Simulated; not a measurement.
# FeCr, PBE: a self-consistent calculation at fixed positions

Program: an electronic-structure code (development build), plane waves with its own PAW datasets. The cell is a known structure type with other elements put in, at an estimated volume, with no exact symmetry. It was generated, and needn't be a real material.

## Input

Lengths are in Å, energies in eV and positions fractional. Keys for the starting density, mixing and convergence are left out.

```yaml
crystal:
  lattice:
    - [2.54578067, 0.04794739, -0.00679085]
    - [-1.32304964, 2.14395228, -0.02575378]
    - [-0.10384221, -0.04126232, 4.08075475]
  atoms:
    - { symbol: Fe, position: [0.321808045, 0.675211286, 0.258857988], spin: 3.66, spin_axis: [0.0, 0.0, 1.0] }
    - { symbol: Cr, position: [0.634285656, 0.361366587, 0.734217918], spin: 2.74, spin_axis: [0.9564, 0.0, 0.29206] }
kpoints:
  mp_grid: { grid: [8, 8, 5], shift: [0.0, 0.5, 0.0] }
magnetization:
  noncollinear: true
  spin_orbit: false
scf:
  occupations: { method: fermi_dirac, width: 0.0546 }
hamiltonian:
  pseudopotentials: { kind: paw }
  xc: pbe
basis:
  ecutwfc: 420
```

## Result

The moments were held by a constraint that the input above leaves out: spin_locking {"lock_directions": true}.

- Free energy: -7857.8334 eV per cell, -3928.9167 eV per atom (its zero depends on the PAW datasets)
- Energy extrapolated to zero smearing: -7857.8181 eV per cell
- Valence electrons: 30
- k-points at the start of the run: 160
- Spin: spinor wavefunctions, with every site's spin moment under 0.01 μB

Electrons near each atom are the smooth valence density's integral over a sphere (radii in Å: Fe 1.40, Cr 1.40). The spheres may overlap, only waves up to 11 Å⁻¹ are summed, and the values aren't ionic charges.

| Atom | Electrons |
|---|---|
| Fe 1 | 16.24 |
| Cr 2 | 13.98 |

Long-wave Fourier components of the smooth valence density, as its integral over the cell times exp(-iG·r), in electrons:

| h k l | d, Å | Re | Im |
|---|---|---|---|
| 0 0 1 | 4.080 | -1.85 | -2.12 |
| 1 -1 0 | 2.200 | -6.56 | 0.13 |
| 1 0 0 | 2.190 | -8.76 | -2.81 |
| 0 1 0 | 2.168 | -8.67 | 2.59 |
| 0 0 2 | 2.040 | -15.0 | -0.38 |
| 1 0 -1 | 1.960 | 12.7 | 0.61 |
| 1 -1 -1 | 1.947 | -12.3 | -3.73 |
| 0 1 -1 | 1.933 | -11.3 | 0.46 |
| 1 -1 1 | 1.926 | 12.9 | 4.21 |
| 1 0 1 | 1.901 | -11.1 | -0.69 |
| 0 1 1 | 1.897 | 12.3 | -0.30 |
| 1 0 -2 | 1.520 | 4.30 | 1.72 |
| 1 -1 -2 | 1.505 | 5.59 | -0.05 |
| 0 1 -2 | 1.503 | 6.74 | -2.14 |
